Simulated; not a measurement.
# Cu3VSe4, a composed functional +U: a self-consistent calculation at fixed positions

Program: an electronic-structure code (development build), plane waves with its own PAW datasets. The cell is strained, with displaced atoms. It was generated, and needn't be a real material.

## Input

Lengths are in Å, energies in eV and positions fractional. Keys for the starting density, mixing and convergence are left out.

```yaml
crystal:
  lattice:
    - [5.726695, 0.055911, 0.161458]
    - [0.055911, 5.619529, -0.031757]
    - [0.161458, -0.031757, 5.568213]
  atoms:
    - { symbol: Cu, position: [0.973244, 0.513873, 0.541093] }
    - { symbol: Cu, position: [0.471673, 0.001776, 0.479856] }
    - { symbol: Cu, position: [0.528529, 0.521975, 0.975517] }
    - { symbol: V, position: [0.507112, 0.515522, 0.476717] }
    - { symbol: Se, position: [0.285136, 0.266267, 0.261979] }
    - { symbol: Se, position: [0.271016, 0.724207, 0.747646] }
    - { symbol: Se, position: [0.759787, 0.71625, 0.248523] }
    - { symbol: Se, position: [0.742161, 0.286486, 0.749952] }
kpoints:
  mp_grid: { grid: [3, 3, 3], shift: [0.5, 0.0, 0.5] }
magnetization:
  spin_polarized: false
scf:
  occupations: { method: fermi_dirac }
  lower_state_search: "off"
hamiltonian:
  pseudopotentials: { kind: paw }
  xc: { exchange: { rpw86: 0.84, slater: 0.16 }, correlation: pbe }
  hubbard:
    projectors: all-electron-ortho-atomic
    sites:
      - { species: Cu, l: d, u_eff: 6.57 }
      - { species: V, l: d, u_eff: 6.41 }
basis:
  ecutwfc: 420
```

## Result

- Free energy: -44719.7407 eV per cell, -5589.9676 eV per atom (its zero depends on the PAW datasets)
- Energy extrapolated to zero smearing: -44719.7396 eV per cell
- Valence electrons: 134
- k-points at the start of the run: 14
- Spin: not polarised

Electrons near each atom are the smooth valence density's integral over a sphere (radii in Å: Cu 1.40, V 1.40, Se 1.40). The spheres may overlap, only waves up to 11 Å⁻¹ are summed, and the values aren't ionic charges.

| Atom | Electrons |
|---|---|
| Cu 1 | 18.90 |
| Cu 2 | 18.70 |
| Cu 3 | 19.11 |
| V 4 | 12.65 |
| Se 5 | 15.22 |
| Se 6 | 15.24 |
| Se 7 | 15.26 |
| Se 8 | 15.37 |

Eigenvalues of the Hubbard occupation matrices (for one spin):

- Cu 1 3d: 0.97 0.98 0.99 0.99 0.99
- Cu 2 3d: 0.98 0.98 0.99 0.99 1.00
- Cu 3 3d: 0.97 0.98 0.98 0.99 0.99
- V 4 3d: 0.17 0.18 0.49 0.52 0.55

Long-wave Fourier components of the smooth valence density, as its integral over the cell times exp(-iG·r), in electrons:

| h k l | d, Å | Re | Im |
|---|---|---|---|
| 1 0 0 | 5.719 | -33.1 | 3.88 |
| 0 1 0 | 5.618 | -38.2 | 4.71 |
| 0 0 1 | 5.561 | -29.0 | 3.35 |
| 1 0 1 | 4.106 | -6.70 | 8.73 |
| 1 1 0 | 4.049 | -6.47 | -10.3 |
| 0 1 -1 | 3.977 | -5.65 | 9.10 |
| 1 -1 0 | 3.968 | -5.15 | -12.0 |
| 0 1 1 | 3.929 | -7.52 | -7.18 |
| 1 0 -1 | 3.877 | -4.30 | -0.91 |
| 1 1 1 | 3.324 | 39.9 | 44.2 |
| 1 -1 1 | 3.307 | 30.9 | -39.9 |
| 1 1 -1 | 3.225 | 31.2 | -43.5 |
| 1 -1 -1 | 3.159 | 37.9 | 49.6 |
| 2 0 0 | 2.859 | 7.56 | 11.5 |

This state isn't known to be the ground state.
